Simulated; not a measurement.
# Sr16Bi8, r2SCAN: a self-consistent calculation at fixed positions

Program: an electronic-structure code (development build), plane waves with its own PAW datasets. The cell is a slab in vacuum. It was generated, and needn't be a real material.

## Input

Lengths are in Å, energies in eV and positions fractional. Keys for the starting density, mixing and convergence are left out.

```yaml
crystal:
  lattice:
    - [5.182094, 0.0, 0.0]
    - [1.553918, -12.038201, 0.0]
    - [0.0, 0.0, 31.0741719]
  atoms:
    - { symbol: Sr, position: [0.362735, 0.217322, 0.34588147] }
    - { symbol: Sr, position: [0.118771, 0.502083, 0.46126571] }
    - { symbol: Sr, position: [0.97603, 0.76548, 0.58495782] }
    - { symbol: Sr, position: [0.766321, 0.073968, 0.71318462] }
    - { symbol: Sr, position: [0.003224, 0.075788, 0.27784457] }
    - { symbol: Sr, position: [0.746729, 0.355737, 0.40623814] }
    - { symbol: Sr, position: [0.554263, 0.643246, 0.53159871] }
    - { symbol: Sr, position: [0.378736, 0.908946, 0.65491457] }
    - { symbol: Sr, position: [0.171209, 0.561858, 0.34360015] }
    - { symbol: Sr, position: [0.964876, 0.831436, 0.4761916] }
    - { symbol: Sr, position: [0.802876, 0.124475, 0.58802777] }
    - { symbol: Sr, position: [0.655624, 0.388397, 0.71351897] }
    - { symbol: Sr, position: [0.542967, 0.885853, 0.34291666] }
    - { symbol: Sr, position: [0.321116, 0.172276, 0.4676759] }
    - { symbol: Sr, position: [0.111885, 0.460206, 0.59143866] }
    - { symbol: Sr, position: [0.918306, 0.741877, 0.72646093] }
    - { symbol: Bi, position: [0.140587, 0.761568, 0.27353907] }
    - { symbol: Bi, position: [0.944918, 0.050653, 0.3924451] }
    - { symbol: Bi, position: [0.712979, 0.345879, 0.52391273] }
    - { symbol: Bi, position: [0.55015, 0.613765, 0.63986381] }
    - { symbol: Bi, position: [0.766199, 0.388408, 0.28704951] }
    - { symbol: Bi, position: [0.607722, 0.638065, 0.41753956] }
    - { symbol: Bi, position: [0.415848, 0.921632, 0.54360416] }
    - { symbol: Bi, position: [0.242604, 0.220352, 0.66696767] }
kpoints:
  mp_grid: { grid: [4, 2, 1], shift: [0.5, 0.0, 0.0] }
magnetization:
  spin_polarized: false
scf:
  occupations: { method: fermi_dirac, width: 0.0301 }
  lower_state_search: "off"
hamiltonian:
  pseudopotentials: { kind: paw }
  xc: r2scan
efield:
  axis: 3
  dipole_correction: true
basis:
  ecutwfc: 500
```

## Result

- Free energy: -156182.8067 eV per cell, -6507.6169 eV per atom (its zero depends on the PAW datasets)
- Energy extrapolated to zero smearing: -156182.7732 eV per cell
- Valence electrons: 280
- k-points at the start of the run: 4
- Spin: not polarised

Electrons near each atom are the smooth valence density's integral over a sphere (radii in Å: Sr 1.40, Bi 1.40). The spheres may overlap, only waves up to 11 Å⁻¹ are summed, and the values aren't ionic charges.

| Atom | Electrons |
|---|---|
| Sr 1 | 8.03 |
| Sr 2 | 8.06 |
| Sr 3 | 8.08 |
| Sr 4 | 8.00 |
| Sr 5 | 7.94 |
| Sr 6 | 8.05 |
| Sr 7 | 8.08 |
| Sr 8 | 8.01 |
| Sr 9 | 7.98 |
| Sr 10 | 7.98 |
| Sr 11 | 7.95 |
| Sr 12 | 7.92 |
| Sr 13 | 7.95 |
| Sr 14 | 7.95 |
| Sr 15 | 7.98 |
| Sr 16 | 7.91 |
| Bi 17 | 12.82 |
| Bi 18 | 12.95 |
| Bi 19 | 12.98 |
| Bi 20 | 12.97 |
| Bi 21 | 12.80 |
| Bi 22 | 13.01 |
| Bi 23 | 13.01 |
| Bi 24 | 12.95 |

Long-wave Fourier components of the smooth valence density, as the integral over the cell of the density times exp(-iG·r), in electrons:

| h k l | d, Å | Re | Im |
|---|---|---|---|
| 0 0 1 | 31.074 | -178 | -6.29 |
| 0 0 2 | 15.537 | 2.07 | -1.12 |
| 0 1 0 | 12.038 | -5.84 | 2.81 |
| 0 1 1 | 11.225 | 6.56 | 0.01 |
| 0 1 -1 | 11.225 | 7.24 | -5.38 |
| 0 0 3 | 10.358 | 55.5 | 10.4 |
| 0 1 2 | 9.516 | -1.46 | 2.97 |
| 0 1 -2 | 9.516 | -14.3 | 7.82 |
| 0 1 3 | 7.852 | -6.71 | -8.62 |
| 0 1 -3 | 7.852 | 18.6 | -9.65 |
| 0 0 4 | 7.769 | -0.01 | -5.37 |
| 0 1 4 | 6.527 | 7.52 | 0.18 |
| 0 1 -4 | 6.527 | -11.8 | 5.67 |
| 0 0 5 | 6.215 | -30.1 | -3.40 |

This state isn't known to be the ground state.
